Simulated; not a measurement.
# TiN2Ru2, LC-ωPBE: a self-consistent calculation at fixed positions

Program: an electronic-structure code (development build), plane waves with its own PAW datasets. The cell is a known structure type with other elements put in, at an estimated volume. It was generated, and needn't be a real material.

## Input

Lengths are in Å, energies in eV and positions fractional. Keys for the starting density, mixing and convergence are left out.

```yaml
crystal:
  lattice:
    - [3.51599486, 3.51599486, 0.0]
    - [3.51599486, -3.51599486, 0.0]
    - [0.0, 0.0, -3.39673876]
  atoms:
    - { symbol: Ti, position: [0.0, 0.0, 0.0], spin: 1.0 }
    - { symbol: "N", position: [0.25, 0.75, 0.0], spin: 0.0 }
    - { symbol: "N", position: [0.75, 0.25, 0.0], spin: 0.0 }
    - { symbol: Ru, position: [0.233, 0.233, 0.5], spin: 2.0 }
    - { symbol: Ru, position: [0.767, 0.767, 0.5], spin: 2.0 }
kpoints:
  mp_grid: { grid: [4, 4, 5], shift: [0, 0, 0] }
magnetization:
  spin_polarized: true
scf:
  occupations: { method: fermi_dirac }
hamiltonian:
  pseudopotentials: { kind: paw }
  xc: lc_wpbe
basis:
  ecutwfc: 420
```

## Result

- Free energy: -15008.0329 eV per cell, -3001.6066 eV per atom (its zero depends on the PAW datasets)
- Energy extrapolated to zero smearing: -15008.0329 eV per cell
- Valence electrons: 54
- k-points at the start of the run: 21
- Spin: collinear
- Total spin moment of the cell: about 4.0 μB

Electrons near each atom are the smooth valence density's integral over a sphere (radii in Å: Ti 1.40, N 1.02, Ru 1.40). The spheres may overlap, only waves up to 11 Å⁻¹ are summed, and the values aren't ionic charges. The spin moments are the program's own, from other spheres that don't overlap.

| Atom | Electrons | Spin moment, μB |
|---|---|---|
| Ti 1 | 12.80 | -0.06 |
| N 2 | 4.66 | -0.38 |
| N 3 | 4.66 | -0.38 |
| Ru 4 | 14.71 | 2.10 |
| Ru 5 | 14.71 | 2.10 |

Long-wave Fourier components of the smooth valence density, as its integral over the cell times exp(-iG·r), in electrons:

| h k l | d, Å | Re | Im |
|---|---|---|---|
| 0 1 0 | 4.972 | 12.6 | 0.00 |
| 1 0 0 | 4.972 | 12.6 | 0.00 |
| 1 1 0 | 3.516 | -5.32 | 0.00 |
| 1 -1 0 | 3.516 | 22.3 | 0.00 |
| 0 0 1 | 3.397 | -5.58 | 0.00 |
| 0 1 1 | 2.805 | 4.81 | 0.00 |
| 0 1 -1 | 2.805 | 4.81 | 0.00 |
| 1 0 1 | 2.805 | 4.81 | 0.00 |
| 1 0 -1 | 2.805 | 4.81 | 0.00 |
| 0 2 0 | 2.486 | -15.1 | 0.00 |
| 2 0 0 | 2.486 | -15.1 | 0.00 |
| 1 1 1 | 2.443 | 26.5 | 0.00 |
| 1 1 -1 | 2.443 | 26.5 | 0.00 |
| 1 -1 1 | 2.443 | -15.0 | 0.00 |

This state isn't known to be the ground state. A hybrid can settle in a wrong state on a partly filled d or f shell, so these values are doubtful.
